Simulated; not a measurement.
# Ga3LaPd2, PBEsol: a self-consistent calculation at fixed positions

Program: an electronic-structure code (development build), plane waves with its own PAW datasets. The cell matches entry 1527127 of the Crystallography Open Database, at 1.013 times its volume per atom.

## Input

Lengths are in Å, energies in eV and positions fractional. Keys for the starting density, mixing and convergence are left out.

```yaml
crystal:
  lattice:
    - [5.467868, 0.0, 0.0]
    - [-2.733934, 4.735314, 0.0]
    - [0.0, 0.0, 4.294668]
  atoms:
    - { symbol: Ga, position: [0.5, 0.0, 0.5] }
    - { symbol: Ga, position: [0.5, 0.5, 0.5] }
    - { symbol: Ga, position: [0.0, 0.5, 0.5] }
    - { symbol: La, position: [0.0, 0.0, 0.0] }
    - { symbol: Pd, position: [0.3333, 0.6667, 0.0] }
    - { symbol: Pd, position: [0.6666, 0.3333, 0.0] }
kpoints:
  mp_grid: { grid: [4, 4, 4], shift: [0.0, 0.0, 0.5] }
magnetization:
  spin_polarized: false
scf:
  occupations: { method: gaussian, width: 0.2541 }
  lower_state_search: "off"
hamiltonian:
  pseudopotentials: { kind: paw }
  xc: pbesol
basis:
  ecutwfc: 420
```

## Result

- Free energy: -31208.8989 eV per cell, -5201.4832 eV per atom (its zero depends on the PAW datasets)
- Energy extrapolated to zero smearing: -31208.8422 eV per cell
- Valence electrons: 86
- k-points at the start of the run: 14
- Spin: not polarised

Electrons near each atom are the smooth valence density's integral over a sphere (radii in Å: Ga 1.40, La 1.40, Pd 1.40). The spheres may overlap, only waves up to 11 Å⁻¹ are summed, and the values aren't ionic charges.

| Atom | Electrons |
|---|---|
| Ga 1 | 12.14 |
| Ga 2 | 12.14 |
| Ga 3 | 12.14 |
| La 4 | 8.13 |
| Pd 5 | 17.43 |
| Pd 6 | 17.43 |

Long-wave Fourier components of the smooth valence density, as its integral over the cell times exp(-iG·r), in electrons:

| h k l | d, Å | Re | Im |
|---|---|---|---|
| 0 1 0 | 4.735 | -19.0 | 0.00 |
| 1 0 0 | 4.735 | -19.0 | 0.00 |
| 1 -1 0 | 4.735 | -19.0 | 0.00 |
| 0 0 1 | 4.295 | 3.34 | 0.00 |
| 0 1 1 | 3.181 | 1.55 | 0.00 |
| 0 1 -1 | 3.181 | 1.55 | 0.00 |
| 1 0 1 | 3.181 | 1.54 | 0.00 |
| 1 0 -1 | 3.181 | 1.54 | 0.00 |
| 1 -1 1 | 3.181 | 1.54 | 0.00 |
| 1 -1 -1 | 3.181 | 1.54 | 0.00 |
| 1 1 0 | 2.734 | 16.1 | 0.01 |
| 1 -2 0 | 2.734 | 16.1 | 0.01 |
| 2 -1 0 | 2.734 | 16.1 | 0.01 |
| 0 2 0 | 2.368 | 16.6 | 0.00 |

This state isn't known to be the ground state.
